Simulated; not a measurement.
# Li8Br8, LDA: a self-consistent calculation at fixed positions

Program: an electronic-structure code (development build), plane waves with its own PAW datasets. The cell is a known structure type with other elements put in, then strained and with its atoms displaced. It was generated, and needn't be a real material.

## Input

Lengths are in Å, energies in eV and positions fractional. Keys for the starting density, mixing and convergence are left out.

```yaml
crystal:
  lattice:
    - [6.495981, 0.068744, 0.034901]
    - [0.06882, 6.656199, -0.084473]
    - [0.04595, -0.111088, 8.717923]
  atoms:
    - { symbol: Li, position: [0.733668, 0.244391, 0.65701] }
    - { symbol: Li, position: [0.261974, 0.753874, 0.666092] }
    - { symbol: Li, position: [0.239639, 0.243134, 0.664309] }
    - { symbol: Li, position: [0.744881, 0.75082, 0.673973] }
    - { symbol: Li, position: [0.252933, 0.753663, 0.174169] }
    - { symbol: Li, position: [0.757177, 0.23745, 0.160029] }
    - { symbol: Li, position: [0.725107, 0.754991, 0.161985] }
    - { symbol: Li, position: [0.251833, 0.256966, 0.159231] }
    - { symbol: Br, position: [0.985726, 0.977787, 0.518773] }
    - { symbol: Br, position: [0.47566, 0.506721, 0.497515] }
    - { symbol: Br, position: [0.499803, 0.511083, 0.010378] }
    - { symbol: Br, position: [0.003405, 0.003482, 0.012569] }
    - { symbol: Br, position: [0.010192, 0.520326, 0.266784] }
    - { symbol: Br, position: [0.509248, 0.014822, 0.251542] }
    - { symbol: Br, position: [0.51077, 0.023807, 0.750283] }
    - { symbol: Br, position: [0.004483, 0.51548, 0.758682] }
kpoints:
  mp_grid: { grid: [3, 3, 2], shift: [0.0, 0.0, 0.0] }
magnetization:
  spin_polarized: false
scf:
  occupations: { method: fermi_dirac }
  lower_state_search: "off"
hamiltonian:
  pseudopotentials: { kind: paw }
  xc: lda
basis:
  ecutwfc: 420
```

## Result

- Free energy: -23187.4191 eV per cell, -1449.2137 eV per atom (its zero depends on the PAW datasets)
- Energy extrapolated to zero smearing: -23187.4191 eV per cell
- Valence electrons: 80
- k-points at the start of the run: 10
- Spin: not polarised

Electrons near each atom are the smooth valence density's integral over a sphere (radii in Å: Li 1.40, Br 1.40). The spheres may overlap, only waves up to 11 Å⁻¹ are summed, and the values aren't ionic charges.

| Atom | Electrons |
|---|---|
| Li 1 | 2.77 |
| Li 2 | 2.71 |
| Li 3 | 2.70 |
| Li 4 | 2.75 |
| Li 5 | 2.73 |
| Li 6 | 2.71 |
| Li 7 | 2.77 |
| Li 8 | 2.69 |
| Br 9 | 6.09 |
| Br 10 | 6.07 |
| Br 11 | 6.09 |
| Br 12 | 6.08 |
| Br 13 | 6.13 |
| Br 14 | 6.17 |
| Br 15 | 6.18 |
| Br 16 | 6.13 |

Long-wave Fourier components of the smooth valence density, as its integral over the cell times exp(-iG·r), in electrons:

| h k l | d, Å | Re | Im |
|---|---|---|---|
| 0 0 1 | 8.715 | -0.29 | -0.20 |
| 0 1 0 | 6.654 | 0.40 | 1.29 |
| 1 0 0 | 6.495 | -0.59 | -0.34 |
| 0 1 -1 | 5.355 | -0.09 | -1.35 |
| 1 0 1 | 5.236 | -0.65 | 1.06 |
| 0 1 1 | 5.224 | 0.68 | -0.14 |
| 1 0 -1 | 5.180 | 0.20 | -0.29 |
| 1 1 0 | 4.697 | 0.09 | 4.17 |
| 1 -1 0 | 4.599 | -0.13 | 0.72 |
| 0 0 2 | 4.358 | -8.17 | -16.2 |
| 1 1 -1 | 4.153 | 0.22 | -1.66 |
| 1 1 1 | 4.118 | -0.05 | -2.48 |
| 1 -1 1 | 4.111 | 1.47 | 0.06 |
| 1 -1 -1 | 4.025 | -0.20 | 0.03 |

This state isn't known to be the ground state.
